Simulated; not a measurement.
# SiBaF6, a composed functional: a self-consistent calculation at fixed positions

Program: an electronic-structure code (development build), plane waves with its own PAW datasets. The cell is strained, with displaced atoms. It was generated, and needn't be a real material.

## Input

Lengths are in Å, energies in eV and positions fractional. Keys for the starting density, mixing and convergence are left out.

```yaml
crystal:
  lattice:
    - [4.706861, -0.119374, -0.031976]
    - [-0.770849, 4.794375, 0.013758]
    - [-0.664853, -0.74335, 4.613034]
  atoms:
    - { symbol: Si, position: [0.997505, 0.995562, 0.977173] }
    - { symbol: Ba, position: [0.50435, 0.510791, 0.478793] }
    - { symbol: F, position: [0.751599, 0.754597, 0.080045] }
    - { symbol: F, position: [0.06154, 0.750873, 0.740609] }
    - { symbol: F, position: [0.740766, 0.094983, 0.768309] }
    - { symbol: F, position: [0.257916, 0.264564, 0.935374] }
    - { symbol: F, position: [0.235087, 0.916277, 0.263847] }
    - { symbol: F, position: [0.921056, 0.272853, 0.237362] }
kpoints:
  mp_grid: { grid: [4, 4, 4], shift: [0.5, 0.5, 0.5] }
magnetization:
  spin_polarized: false
scf:
  occupations: { method: gaussian, width: 0.1003 }
  lower_state_search: "off"
hamiltonian:
  pseudopotentials: { kind: paw }
  xc:
    exchange: { pbe: { weight: 1.0, kappa: 0.543, mu: 0.2767 } }
    correlation: { pbe: { weight: 1.0, beta: 0.0629 } }
basis:
  ecutwfc: 420
```

## Result

- Free energy: -11513.3771 eV per cell, -1439.1721 eV per atom (its zero depends on the PAW datasets)
- Energy extrapolated to zero smearing: -11513.3771 eV per cell
- Valence electrons: 56
- k-points at the start of the run: 32
- Spin: not polarised

Electrons near each atom are the smooth valence density's integral over a sphere (radii in Å: Si 1.40, Ba 1.40, F 0.96). The spheres may overlap, only waves up to 11 Å⁻¹ are summed, and the values aren't ionic charges.

| Atom | Electrons |
|---|---|
| Si 1 | 8.16 |
| Ba 2 | 7.31 |
| F 3 | 6.83 |
| F 4 | 6.83 |
| F 5 | 6.83 |
| F 6 | 6.81 |
| F 7 | 6.78 |
| F 8 | 6.77 |

Long-wave Fourier components of the smooth valence density, as the integral over the cell of the density times exp(-iG·r), in electrons:

| h k l | d, Å | Re | Im |
|---|---|---|---|
| 0 1 0 | 4.711 | 5.54 | 0.13 |
| 0 0 1 | 4.610 | 7.80 | -1.17 |
| 1 0 0 | 4.559 | 7.53 | 0.88 |
| 1 -1 0 | 3.677 | 6.02 | -0.87 |
| 0 1 -1 | 3.597 | 5.77 | -3.08 |
| 1 0 -1 | 3.562 | 7.02 | 1.23 |
| 0 1 1 | 3.058 | 3.84 | -0.85 |
| 1 0 1 | 2.995 | 2.60 | 0.99 |
| 1 1 0 | 2.983 | 3.27 | 0.83 |
| 1 -1 -1 | 2.893 | 6.70 | 2.23 |
| 1 -1 1 | 2.857 | 7.00 | 1.15 |
| 1 1 -1 | 2.792 | 7.13 | 1.39 |
| 0 2 0 | 2.356 | -12.2 | 1.99 |
| 0 0 2 | 2.305 | -10.4 | 0.61 |

This state isn't known to be the ground state.
